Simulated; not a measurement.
# H15Ca8, a composed functional: a self-consistent calculation at fixed positions

Program: an electronic-structure code (development build), plane waves with its own PAW datasets. The cell is a crystal's, with a point defect. It was generated, and needn't be a real material.

## Input

Lengths are in Å, energies in eV and positions fractional. Keys for the starting density, mixing and convergence are left out.

```yaml
crystal:
  lattice:
    - [5.873652, 3.531562, -0.121414]
    - [-5.965276, 3.68316, 0.031449]
    - [-0.087409, -0.085116, 6.77223]
  atoms:
    - { symbol: H, position: [0.813708, 0.431755, 0.407749] }
    - { symbol: H, position: [0.45938, 0.313226, 0.925398] }
    - { symbol: H, position: [0.950986, 0.792738, 0.926256] }
    - { symbol: H, position: [0.069829, 0.170976, 0.097781] }
    - { symbol: H, position: [0.567528, 0.727336, 0.056967] }
    - { symbol: H, position: [0.713621, 0.042229, 0.583232] }
    - { symbol: H, position: [0.193983, 0.558894, 0.59616] }
    - { symbol: Ca, position: [0.214698, 0.982834, 0.091279] }
    - { symbol: Ca, position: [0.731232, 0.511996, 0.111801] }
    - { symbol: Ca, position: [0.496096, 0.228427, 0.587319] }
    - { symbol: Ca, position: [0.020959, 0.74059, 0.600801] }
    - { symbol: Ca, position: [0.985059, 0.260506, 0.415921] }
    - { symbol: Ca, position: [0.497845, 0.772238, 0.410072] }
    - { symbol: Ca, position: [0.272249, 0.501013, 0.917075] }
    - { symbol: Ca, position: [0.740257, 0.994637, 0.906754] }
    - { symbol: H, position: [0.10656, 0.132754, 0.689465] }
    - { symbol: H, position: [0.648998, 0.687287, 0.664338] }
    - { symbol: H, position: [0.650467, 0.104434, 0.169649] }
    - { symbol: H, position: [0.170047, 0.613068, 0.194644] }
    - { symbol: H, position: [0.870407, 0.3594, 0.818141] }
    - { symbol: H, position: [0.392185, 0.89249, 0.834086] }
    - { symbol: H, position: [0.383688, 0.350768, 0.320835] }
    - { symbol: H, position: [0.874373, 0.861816, 0.334723] }
kpoints:
  mp_grid: { grid: [3, 3, 3], shift: [0.5, 0.0, 0.0] }
magnetization:
  spin_polarized: false
scf:
  occupations: { method: methfessel_paxton, width: 0.0771 }
  lower_state_search: "off"
hamiltonian:
  pseudopotentials: { kind: paw }
  xc: { exchange: rpw86, correlation: pbe }
basis:
  ecutwfc: 420
```

## Result

- Free energy: -14939.0100 eV per cell, -649.5222 eV per atom (its zero depends on the PAW datasets)
- Energy extrapolated to zero smearing: -14939.0077 eV per cell
- Valence electrons: 95
- k-points at the start of the run: 14
- Spin: not polarised

Electrons near each atom are the smooth valence density's integral over a sphere (radii in Å: H 0.66, Ca 1.40). The spheres may overlap, only waves up to 11 Å⁻¹ are summed, and the values aren't ionic charges.

| Atom | Electrons |
|---|---|
| H 1 | 0.72 |
| H 2 | 0.70 |
| H 3 | 0.71 |
| H 4 | 0.70 |
| H 5 | 0.73 |
| H 6 | 0.71 |
| H 7 | 0.71 |
| Ca 8 | 8.54 |
| Ca 9 | 8.47 |
| Ca 10 | 8.43 |
| Ca 11 | 8.47 |
| Ca 12 | 8.51 |
| Ca 13 | 8.50 |
| Ca 14 | 8.47 |
| Ca 15 | 8.56 |
| H 16 | 0.64 |
| H 17 | 0.65 |
| H 18 | 0.65 |
| H 19 | 0.65 |
| H 20 | 0.64 |
| H 21 | 0.66 |
| H 22 | 0.64 |
| H 23 | 0.64 |

Long-wave Fourier components of the smooth valence density, as its integral over the cell times exp(-iG·r), in electrons:

| h k l | d, Å | Re | Im |
|---|---|---|---|
| 0 0 1 | 6.769 | 0.38 | -0.08 |
| 0 1 0 | 6.230 | 1.17 | 1.75 |
| 1 0 0 | 6.088 | -0.47 | 0.86 |
| 1 -1 0 | 5.917 | -0.96 | 1.75 |
| 1 0 -1 | 4.608 | -2.44 | -0.72 |
| 0 1 -1 | 4.603 | 0.39 | 0.36 |
| 0 1 1 | 4.565 | 0.14 | 3.61 |
| 1 -1 -1 | 4.514 | 7.29 | 1.14 |
| 1 0 1 | 4.449 | 0.32 | -1.47 |
| 1 -1 1 | 4.398 | 5.87 | -1.65 |
| 1 1 0 | 3.606 | 1.04 | 1.14 |
| 1 -2 0 | 3.499 | -0.80 | 0.92 |
| 2 -1 0 | 3.423 | -1.80 | -2.88 |
| 0 0 2 | 3.384 | 18.6 | -1.64 |

This state isn't known to be the ground state.
